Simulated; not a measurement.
# Mn4Sn4O11, PBE: a self-consistent calculation at fixed positions

Program: an electronic-structure code (development build), plane waves with its own PAW datasets. The cell is a crystal's, with a point defect. It was generated, and needn't be a real material.

## Input

Lengths are in Å, energies in eV and positions fractional. Keys for the starting density, mixing and convergence are left out.

```yaml
crystal:
  lattice:
    - [0.109662, -2.888609, 4.491722]
    - [5.154462, -6.669296, -4.724656]
    - [3.355037, 1.804403, 4.691696]
  atoms:
    - { symbol: Mn, position: [0.441752, 0.186764, 0.077911], spin: -4.5 }
    - { symbol: Mn, position: [0.982056, 0.662048, 0.058199], spin: 4.5 }
    - { symbol: Mn, position: [0.019293, 0.32352, 0.952374], spin: -4.5 }
    - { symbol: Mn, position: [0.627781, 0.816686, 0.87654], spin: 4.5 }
    - { symbol: Sn, position: [0.765027, 0.086304, 0.453271], spin: 0.0 }
    - { symbol: Sn, position: [0.323295, 0.562829, 0.418865], spin: 0.0 }
    - { symbol: Sn, position: [0.759017, 0.436068, 0.566638], spin: 0.0 }
    - { symbol: Sn, position: [0.218421, 0.92954, 0.529824], spin: 0.0 }
    - { symbol: O, position: [0.758607, 0.295316, 0.749699], spin: 0.0 }
    - { symbol: O, position: [0.199957, 0.748768, 0.817205], spin: 0.0 }
    - { symbol: O, position: [0.376297, 0.132241, 0.757763], spin: 0.0 }
    - { symbol: O, position: [0.839034, 0.628875, 0.686057], spin: 0.0 }
    - { symbol: O, position: [0.29965, 0.484238, 0.693781], spin: 0.0 }
    - { symbol: O, position: [0.798225, 0.987868, 0.740401], spin: 0.0 }
    - { symbol: O, position: [0.721391, 0.224261, 0.249469], spin: 0.0 }
    - { symbol: O, position: [0.218361, 0.735028, 0.232285], spin: 0.0 }
    - { symbol: O, position: [0.210436, 0.391685, 0.2194], spin: 0.0 }
    - { symbol: O, position: [0.642004, 0.876018, 0.236212], spin: 0.0 }
    - { symbol: O, position: [0.749719, 0.530687, 0.246339], spin: 0.0 }
kpoints:
  mp_grid: { grid: [4, 2, 4], shift: [0.5, 0.5, 0.0] }
magnetization:
  spin_polarized: true
scf:
  occupations: { method: gaussian, width: 0.0653 }
hamiltonian:
  pseudopotentials: { kind: paw }
  xc: pbe
basis:
  ecutwfc: 420
```

## Result

- Free energy: -45927.8883 eV per cell, -2417.2573 eV per atom (its zero depends on the PAW datasets)
- Energy extrapolated to zero smearing: -45927.8866 eV per cell
- Valence electrons: 182
- k-points at the start of the run: 16
- Spin: collinear
- Total spin moment of the cell: about -0.2 μB

Electrons near each atom are the smooth valence density's integral over a sphere (radii in Å: Mn 1.40, Sn 1.40, O 0.95). The spheres may overlap, only waves up to 11 Å⁻¹ are summed, and the values aren't ionic charges. The spin moments are the program's own, from other spheres that don't overlap.

| Atom | Electrons | Spin moment, μB |
|---|---|---|
| Mn 1 | 14.10 | -3.86 |
| Mn 2 | 14.90 | 3.17 |
| Mn 3 | 14.00 | -4.10 |
| Mn 4 | 14.35 | 3.65 |
| Sn 5 | 12.53 | 0.00 |
| Sn 6 | 12.68 | 0.01 |
| Sn 7 | 12.60 | 0.00 |
| Sn 8 | 12.47 | 0.03 |
| O 9 | 5.68 | -0.03 |
| O 10 | 5.65 | 0.04 |
| O 11 | 5.74 | -0.01 |
| O 12 | 5.80 | 0.05 |
| O 13 | 5.71 | 0.01 |
| O 14 | 5.72 | 0.06 |
| O 15 | 5.62 | -0.07 |
| O 16 | 5.59 | 0.05 |
| O 17 | 5.72 | -0.04 |
| O 18 | 5.64 | 0.09 |
| O 19 | 5.76 | 0.01 |

Long-wave Fourier components of the smooth valence density, as its integral over the cell times exp(-iG·r), in electrons:

| h k l | d, Å | Re | Im |
|---|---|---|---|
| 0 1 0 | 9.153 | -11.0 | -0.33 |
| 0 1 -1 | 5.087 | 1.16 | -6.98 |
| 0 0 1 | 4.951 | 3.94 | 4.37 |
| 1 0 1 | 4.825 | -0.94 | 1.19 |
| 1 -1 1 | 4.581 | 0.73 | 3.77 |
| 0 2 0 | 4.577 | -8.00 | -2.07 |
| 1 0 0 | 4.570 | 2.55 | 11.0 |
| 1 1 0 | 4.345 | -9.00 | 12.5 |
| 0 2 -1 | 4.071 | -36.1 | -0.32 |
| 1 1 1 | 4.012 | -29.9 | 2.48 |
| 1 -1 0 | 3.873 | -25.9 | 0.74 |
| 0 1 1 | 3.868 | -4.24 | 4.88 |
| 1 -2 1 | 3.622 | 15.2 | 13.4 |
| 1 2 0 | 3.494 | -4.00 | 4.76 |

A later search on this cell and these settings reached a state 3.4 meV per atom lower, so the state above isn't the ground state.
